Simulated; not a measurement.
# O3PbTi, PBE: a self-consistent calculation at fixed positions

Program: an electronic-structure code (development build), plane waves with its own PAW datasets. The cell is strained, with displaced atoms. It was generated, and needn't be a real material.

## Input

Lengths are in Å, energies in eV and positions fractional. Keys for the starting density, mixing and convergence are left out.

```yaml
crystal:
  lattice:
    - [4.04495863, 0.02697281, -0.04654916]
    - [0.02697281, 3.96443586, -0.02502008]
    - [-0.04930235, -0.02649992, 4.09070602]
  atoms:
    - { symbol: O, position: [0.52088839, 0.01962986, 0.60629559] }
    - { symbol: O, position: [0.00261867, 0.49640581, 0.62747975] }
    - { symbol: O, position: [0.51302995, 0.49939573, 0.1512835] }
    - { symbol: Pb, position: [0.00147057, 0.02553873, 0.99176326] }
    - { symbol: Ti, position: [0.49605697, 0.51096715, 0.53725792] }
kpoints:
  mp_grid: { grid: [5, 5, 5], shift: [0.5, 0.5, 0.5] }
magnetization:
  spin_polarized: false
scf:
  occupations: { method: methfessel_paxton, width: 0.0298 }
  lower_state_search: "off"
hamiltonian:
  pseudopotentials: { kind: paw }
  xc: pbe
basis:
  ecutwfc: 420
```

## Result

- Free energy: -16111.8847 eV per cell, -3222.3769 eV per atom (its zero depends on the PAW datasets)
- Energy extrapolated to zero smearing: -16111.8847 eV per cell
- Valence electrons: 44
- k-points at the start of the run: 63
- Spin: not polarised

Electrons near each atom are the smooth valence density's integral over a sphere (radii in Å: O 0.95, Pb 1.40, Ti 1.40). The spheres may overlap, only waves up to 11 Å⁻¹ are summed, and the values aren't ionic charges.

| Atom | Electrons |
|---|---|
| O 1 | 5.69 |
| O 2 | 5.67 |
| O 3 | 5.85 |
| Pb 4 | 11.83 |
| Ti 5 | 12.55 |

Long-wave Fourier components of the smooth valence density, as the integral over the cell of the density times exp(-iG·r), in electrons:

| h k l | d, Å | Re | Im |
|---|---|---|---|
| 0 0 1 | 4.090 | -3.70 | 5.21 |
| 1 0 0 | 4.044 | -4.29 | 0.70 |
| 0 1 0 | 3.964 | -4.48 | -1.67 |
| 1 0 -1 | 2.910 | 11.9 | -2.88 |
| 0 1 -1 | 2.864 | 10.5 | -2.94 |
| 1 1 0 | 2.850 | 9.60 | -0.75 |
| 1 0 1 | 2.842 | 11.7 | 2.61 |
| 0 1 1 | 2.829 | 11.1 | 0.74 |
| 1 -1 0 | 2.812 | 9.35 | 1.50 |
| 1 1 -1 | 2.367 | 8.11 | 4.76 |
| 1 -1 -1 | 2.325 | 7.89 | 6.29 |
| 1 1 1 | 2.311 | 6.47 | -7.72 |
| 1 -1 1 | 2.309 | 6.73 | -6.27 |
| 0 0 2 | 2.045 | 8.36 | -10.9 |

This state isn't known to be the ground state.
